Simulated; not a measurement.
# Se4TiZr, PBE: a self-consistent calculation at fixed positions

Program: an electronic-structure code (development build), plane waves with its own PAW datasets. The cell is disordered. It was generated, and needn't be a real material.

## Input

Lengths are in Å, energies in eV and positions fractional. Keys for the starting density, mixing and convergence are left out.

```yaml
crystal:
  lattice:
    - [4.590972, 0.2464, -1.087125]
    - [-0.166925, 4.990754, -0.517657]
    - [0.264189, -0.30378, 6.055589]
  atoms:
    - { symbol: Se, position: [0.12465, 0.948472, 0.608603] }
    - { symbol: Se, position: [0.679578, 0.71978, 0.32483] }
    - { symbol: Ti, position: [0.621769, 0.258917, 0.813773] }
    - { symbol: Se, position: [0.056557, 0.459931, 0.630891] }
    - { symbol: Se, position: [0.918134, 0.78728, 0.977006] }
    - { symbol: Zr, position: [0.215054, 0.307327, 0.184237] }
kpoints:
  mp_grid: { grid: [4, 4, 3], shift: [0.5, 0.0, 0.5] }
magnetization:
  spin_polarized: false
scf:
  occupations: { method: fermi_dirac }
  lower_state_search: "off"
hamiltonian:
  pseudopotentials: { kind: paw }
  xc: pbe
basis:
  ecutwfc: 420
```

## Result

- Free energy: -28558.9602 eV per cell, -4759.8267 eV per atom (its zero depends on the PAW datasets)
- Energy extrapolated to zero smearing: -28558.8595 eV per cell
- Valence electrons: 88
- k-points at the start of the run: 24
- Spin: not polarised

Electrons near each atom are the smooth valence density's integral over a sphere (radii in Å: Se 1.40, Ti 1.40, Zr 1.40). The spheres may overlap, only waves up to 11 Å⁻¹ are summed, and the values aren't ionic charges.

| Atom | Electrons |
|---|---|
| Se 1 | 15.06 |
| Se 2 | 14.93 |
| Ti 3 | 10.54 |
| Se 4 | 15.16 |
| Se 5 | 14.99 |
| Zr 6 | 9.76 |

Long-wave Fourier components of the smooth valence density, as its integral over the cell times exp(-iG·r), in electrons:

| h k l | d, Å | Re | Im |
|---|---|---|---|
| 0 0 1 | 5.892 | -5.19 | 9.35 |
| 0 1 0 | 4.960 | -3.35 | 9.66 |
| 1 0 0 | 4.638 | 22.9 | 2.79 |
| 0 1 -1 | 4.107 | -8.90 | -4.11 |
| 1 0 -1 | 4.026 | -9.27 | -3.16 |
| 0 1 1 | 3.544 | 11.8 | 2.39 |
| 1 1 0 | 3.412 | -14.6 | 6.59 |
| 1 -1 0 | 3.364 | 15.2 | -11.6 |
| 1 0 1 | 3.354 | 2.70 | 22.1 |
| 1 1 -1 | 3.316 | 9.89 | 2.71 |
| 1 -1 -1 | 2.965 | -8.14 | 13.8 |
| 0 0 2 | 2.946 | -3.37 | -8.46 |
| 1 -1 1 | 2.880 | 17.4 | -26.4 |
| 1 0 -2 | 2.726 | 40.9 | 20.2 |

This state isn't known to be the ground state.
